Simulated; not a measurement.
# Pt4Dy4Si4, PBE: a self-consistent calculation at fixed positions

Program: an electronic-structure code (development build), plane waves with its own PAW datasets. The cell is a known structure type with other elements put in, then strained and with its atoms displaced. It was generated, and needn't be a real material.

## Input

Lengths are in Å, energies in eV and positions fractional. Keys for the starting density, mixing and convergence are left out.

```yaml
crystal:
  lattice:
    - [7.083237, 0.036509, -0.04183]
    - [0.021593, 4.192383, 0.022048]
    - [-0.047806, 0.042604, 8.276192]
  atoms:
    - { symbol: Pt, position: [0.156537, 0.250615, 0.054864] }
    - { symbol: Pt, position: [0.340478, 0.723033, 0.554774] }
    - { symbol: Pt, position: [0.649241, 0.250672, 0.444029] }
    - { symbol: Pt, position: [0.853392, 0.749788, 0.934532] }
    - { symbol: Dy, position: [0.020403, 0.255731, 0.670174] }
    - { symbol: Dy, position: [0.474513, 0.734637, 0.174743] }
    - { symbol: Dy, position: [0.518985, 0.266937, 0.833243] }
    - { symbol: Dy, position: [0.96802, 0.767838, 0.320694] }
    - { symbol: Si, position: [0.258404, 0.240206, 0.376215] }
    - { symbol: Si, position: [0.223999, 0.751855, 0.883223] }
    - { symbol: Si, position: [0.757948, 0.245475, 0.118915] }
    - { symbol: Si, position: [0.745373, 0.74376, 0.62149] }
kpoints:
  mp_grid: { grid: [3, 4, 2], shift: [0.0, 0.0, 0.0] }
magnetization:
  spin_polarized: false
scf:
  occupations: { method: fermi_dirac }
  lower_state_search: "off"
hamiltonian:
  pseudopotentials: { kind: paw }
  xc: pbe
basis:
  ecutwfc: 420
```

## Result

- Free energy: -95053.6392 eV per cell, -7921.1366 eV per atom (its zero depends on the PAW datasets)
- Energy extrapolated to zero smearing: -95052.1044 eV per cell
- Valence electrons: 168
- k-points at the start of the run: 14
- Spin: not polarised

Electrons near each atom are the smooth valence density's integral over a sphere (radii in Å: Pt 1.40, Dy 1.40, Si 1.40). The spheres may overlap, only waves up to 11 Å⁻¹ are summed, and the values aren't ionic charges.

| Atom | Electrons |
|---|---|
| Pt 1 | 16.90 |
| Pt 2 | 16.86 |
| Pt 3 | 16.86 |
| Pt 4 | 16.89 |
| Dy 5 | 17.92 |
| Dy 6 | 17.90 |
| Dy 7 | 17.88 |
| Dy 8 | 17.90 |
| Si 9 | 3.30 |
| Si 10 | 3.35 |
| Si 11 | 3.27 |
| Si 12 | 3.29 |

Long-wave Fourier components of the smooth valence density, as its integral over the cell times exp(-iG·r), in electrons:

| h k l | d, Å | Re | Im |
|---|---|---|---|
| 0 0 1 | 8.275 | 0.58 | -0.08 |
| 1 0 0 | 7.083 | 0.75 | -0.57 |
| 1 0 -1 | 5.412 | 1.95 | -2.43 |
| 1 0 1 | 5.350 | 2.10 | 0.58 |
| 0 1 0 | 4.192 | -4.28 | -0.29 |
| 0 0 2 | 4.138 | 7.02 | 1.27 |
| 0 1 1 | 3.756 | 28.2 | -2.97 |
| 0 1 -1 | 3.724 | -27.7 | 2.83 |
| 1 1 0 | 3.624 | 4.49 | 3.55 |
| 1 -1 0 | 3.591 | 5.65 | 0.59 |
| 1 0 -2 | 3.591 | 26.4 | -0.93 |
| 1 0 2 | 3.554 | -29.1 | -3.16 |
| 2 0 0 | 3.541 | 30.2 | 2.72 |
| 1 1 1 | 3.323 | -29.0 | -1.68 |

This state isn't known to be the ground state.
